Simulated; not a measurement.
# Au5Ca, PBE: a self-consistent calculation at fixed positions

Program: an electronic-structure code (development build), plane waves with its own PAW datasets. The cell is strained, with displaced atoms. It was generated, and needn't be a real material.

## Input

Lengths are in Å, energies in eV and positions fractional. Keys for the starting density, mixing and convergence are left out.

```yaml
crystal:
  lattice:
    - [-0.042773, 4.00874, 3.831214]
    - [3.839548, -0.05155, 3.839991]
    - [3.771303, 3.949272, 0.016694]
  atoms:
    - { symbol: Au, position: [0.255862, 0.218512, 0.258007] }
    - { symbol: Ca, position: [0.010916, 0.988123, 0.995301] }
    - { symbol: Au, position: [0.635619, 0.616794, 0.618886] }
    - { symbol: Au, position: [0.107044, 0.622075, 0.618292] }
    - { symbol: Au, position: [0.619069, 0.619465, 0.151421] }
    - { symbol: Au, position: [0.622305, 0.116219, 0.637616] }
kpoints:
  mp_grid: { grid: [4, 4, 4], shift: [0.5, 0.5, 0.5] }
magnetization:
  spin_polarized: false
scf:
  occupations: { method: fermi_dirac, width: 0.0222 }
  lower_state_search: "off"
hamiltonian:
  pseudopotentials: { kind: paw }
  xc: pbe
basis:
  ecutwfc: 420
```

## Result

- Free energy: -67565.7188 eV per cell, -11260.9531 eV per atom (its zero depends on the PAW datasets)
- Energy extrapolated to zero smearing: -67565.7160 eV per cell
- Valence electrons: 105
- k-points at the start of the run: 32
- Spin: not polarised

Electrons near each atom are the smooth valence density's integral over a sphere (radii in Å: Au 1.40, Ca 1.40). The spheres may overlap, only waves up to 11 Å⁻¹ are summed, and the values aren't ionic charges.

| Atom | Electrons |
|---|---|
| Au 1 | 17.68 |
| Ca 2 | 8.41 |
| Au 3 | 17.99 |
| Au 4 | 17.95 |
| Au 5 | 17.97 |
| Au 6 | 17.93 |

Long-wave Fourier components of the smooth valence density, as its integral over the cell times exp(-iG·r), in electrons:

| h k l | d, Å | Re | Im |
|---|---|---|---|
| 0 1 0 | 4.533 | -11.7 | 6.56 |
| 1 0 0 | 4.519 | -13.4 | 7.13 |
| 1 1 1 | 4.455 | -15.0 | -6.34 |
| 0 0 1 | 4.429 | -16.6 | 4.76 |
| 1 0 1 | 4.003 | -9.13 | 0.72 |
| 1 1 0 | 3.827 | -9.22 | -2.33 |
| 0 1 1 | 3.826 | -2.97 | -1.42 |
| 1 -1 0 | 2.806 | 15.9 | -5.20 |
| 2 1 1 | 2.769 | 16.4 | -2.46 |
| 0 1 -1 | 2.764 | 16.0 | -0.83 |
| 1 1 2 | 2.728 | 15.8 | 4.43 |
| 1 2 1 | 2.715 | 15.0 | 3.89 |
| 1 0 -1 | 2.697 | 15.7 | -3.34 |
| 1 -1 1 | 2.413 | 14.4 | -22.8 |

This state isn't known to be the ground state.
